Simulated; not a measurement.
# ReO6Sr2V, r2SCAN: a self-consistent calculation at fixed positions

Program: an electronic-structure code (development build), plane waves with its own PAW datasets. The cell is a known structure type with other elements put in, at an estimated volume. It was generated, and needn't be a real material.

## Input

Lengths are in Å, energies in eV and positions fractional. Keys for the starting density, mixing and convergence are left out.

```yaml
crystal:
  lattice:
    - [0.0, 5.63339468, 0.0]
    - [5.63339468, 0.0, 0.0]
    - [2.81669785, 2.81669785, -4.04203763]
  atoms:
    - { symbol: Re, position: [0.5, 0.5, 0.0] }
    - { symbol: O, position: [0.257, 0.257, 0.486] }
    - { symbol: O, position: [0.743, 0.743, 0.514] }
    - { symbol: O, position: [0.2238, 0.2934, 0.0] }
    - { symbol: O, position: [0.2934, 0.7762, 0.0] }
    - { symbol: O, position: [0.7762, 0.7066, 0.0] }
    - { symbol: O, position: [0.7066, 0.2238, 0.0] }
    - { symbol: Sr, position: [0.75, 0.25, 0.5] }
    - { symbol: Sr, position: [0.25, 0.75, 0.5] }
    - { symbol: V, position: [0.0, 0.0, 0.0] }
kpoints:
  mp_grid: { grid: [4, 4, 5], shift: [0.0, 0.0, 0.5] }
magnetization:
  spin_polarized: false
scf:
  occupations: { method: fermi_dirac }
  lower_state_search: "off"
hamiltonian:
  pseudopotentials: { kind: paw }
  xc: r2scan
basis:
  ecutwfc: 500
```

## Result

- Free energy: -24329.7460 eV per cell, -2432.9746 eV per atom (its zero depends on the PAW datasets)
- Energy extrapolated to zero smearing: -24329.6633 eV per cell
- Valence electrons: 84
- k-points at the start of the run: 42
- Spin: not polarised

Electrons near each atom are the smooth valence density's integral over a sphere (radii in Å: Re 1.40, O 0.95, Sr 1.40, V 1.40). The spheres may overlap, only waves up to 11 Å⁻¹ are summed, and the values aren't ionic charges.

| Atom | Electrons |
|---|---|
| Re 1 | 14.50 |
| O 2 | 5.74 |
| O 3 | 5.74 |
| O 4 | 5.76 |
| O 5 | 5.76 |
| O 6 | 5.76 |
| O 7 | 5.76 |
| Sr 8 | 8.02 |
| Sr 9 | 8.02 |
| V 10 | 12.37 |

Long-wave Fourier components of the smooth valence density, as its integral over the cell times exp(-iG·r), in electrons:

| h k l | d, Å | Re | Im |
|---|---|---|---|
| 0 1 0 | 4.622 | -2.38 | 0.00 |
| 0 1 1 | 4.622 | -2.38 | 0.00 |
| 1 0 0 | 4.622 | -2.38 | 0.00 |
| 1 0 1 | 4.622 | -2.38 | 0.00 |
| 0 0 1 | 4.042 | 18.1 | 0.00 |
| 1 1 1 | 3.983 | 17.1 | 0.00 |
| 1 -1 0 | 3.983 | 17.1 | 0.00 |
| 1 1 0 | 2.837 | 14.6 | 0.00 |
| 1 1 2 | 2.837 | 14.6 | 0.00 |
| 1 -1 1 | 2.837 | 14.6 | 0.00 |
| 1 -1 -1 | 2.837 | 14.6 | 0.00 |
| 0 2 1 | 2.817 | 17.0 | 0.00 |
| 2 0 1 | 2.817 | 17.0 | 0.00 |
| 0 1 2 | 2.431 | 0.88 | 0.00 |

This state isn't known to be the ground state.
